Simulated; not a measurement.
# Au4K2, BLYP: a self-consistent calculation at fixed positions

Program: an electronic-structure code (development build), plane waves with its own PAW datasets. The cell is a known structure type with other elements put in, at an estimated volume, with no exact symmetry. It was generated, and needn't be a real material.

## Input

Lengths are in Å, energies in eV and positions fractional. Keys for the starting density, mixing and convergence are left out.

```yaml
crystal:
  lattice:
    - [0.02138884, 4.67952688, 0.00415952]
    - [3.67147037, -2.3194416, 3.96880502]
    - [3.71089873, 2.35301638, -3.985466]
  atoms:
    - { symbol: Au, position: [0.267753, 0.303893, 0.075122] }
    - { symbol: Au, position: [0.364972, 0.852522, 0.690916] }
    - { symbol: Au, position: [0.676351, 0.067521, 0.243923] }
    - { symbol: Au, position: [0.638232, 0.728033, 0.962784] }
    - { symbol: K, position: [0.912142, 0.694406, 0.336111] }
    - { symbol: K, position: [0.012936, 0.311166, 0.696429] }
kpoints:
  mp_grid: { grid: [5, 4, 4], shift: [0.5, 0.0, 0.0] }
magnetization:
  spin_polarized: false
scf:
  occupations: { method: fermi_dirac }
  lower_state_search: "off"
hamiltonian:
  pseudopotentials: { kind: paw }
  xc: blyp
basis:
  ecutwfc: 420
```

## Result

- Free energy: -55790.7364 eV per cell, -9298.4561 eV per atom (its zero depends on the PAW datasets)
- Energy extrapolated to zero smearing: -55790.7140 eV per cell
- Valence electrons: 94
- k-points at the start of the run: 42
- Spin: not polarised

Electrons near each atom are the smooth valence density's integral over a sphere (radii in Å: Au 1.40, K 1.40). The spheres may overlap, only waves up to 11 Å⁻¹ are summed, and the values aren't ionic charges.

| Atom | Electrons |
|---|---|
| Au 1 | 18.04 |
| Au 2 | 17.86 |
| Au 3 | 18.19 |
| Au 4 | 18.19 |
| K 5 | 7.97 |
| K 6 | 7.94 |

Long-wave Fourier components of the smooth valence density, as its integral over the cell times exp(-iG·r), in electrons:

| h k l | d, Å | Re | Im |
|---|---|---|---|
| 0 0 1 | 5.425 | 18.9 | -4.07 |
| 0 1 0 | 5.400 | 11.7 | 7.18 |
| 1 0 0 | 4.037 | -15.3 | 1.50 |
| 1 -1 1 | 4.031 | 25.9 | 2.81 |
| 0 1 -1 | 3.979 | 8.56 | -0.11 |
| 1 0 1 | 3.969 | 5.11 | -1.75 |
| 1 -1 0 | 3.936 | 0.04 | 20.8 |
| 0 1 1 | 3.691 | -21.6 | -7.12 |
| 1 -1 2 | 2.811 | 39.3 | 3.13 |
| 1 1 0 | 2.809 | -21.3 | -4.48 |
| 1 0 -1 | 2.804 | -22.3 | 2.64 |
| 1 -2 1 | 2.793 | 8.58 | 5.27 |
| 1 0 2 | 2.736 | -21.8 | 0.20 |
| 1 1 1 | 2.732 | 17.0 | 6.82 |

This state isn't known to be the ground state.
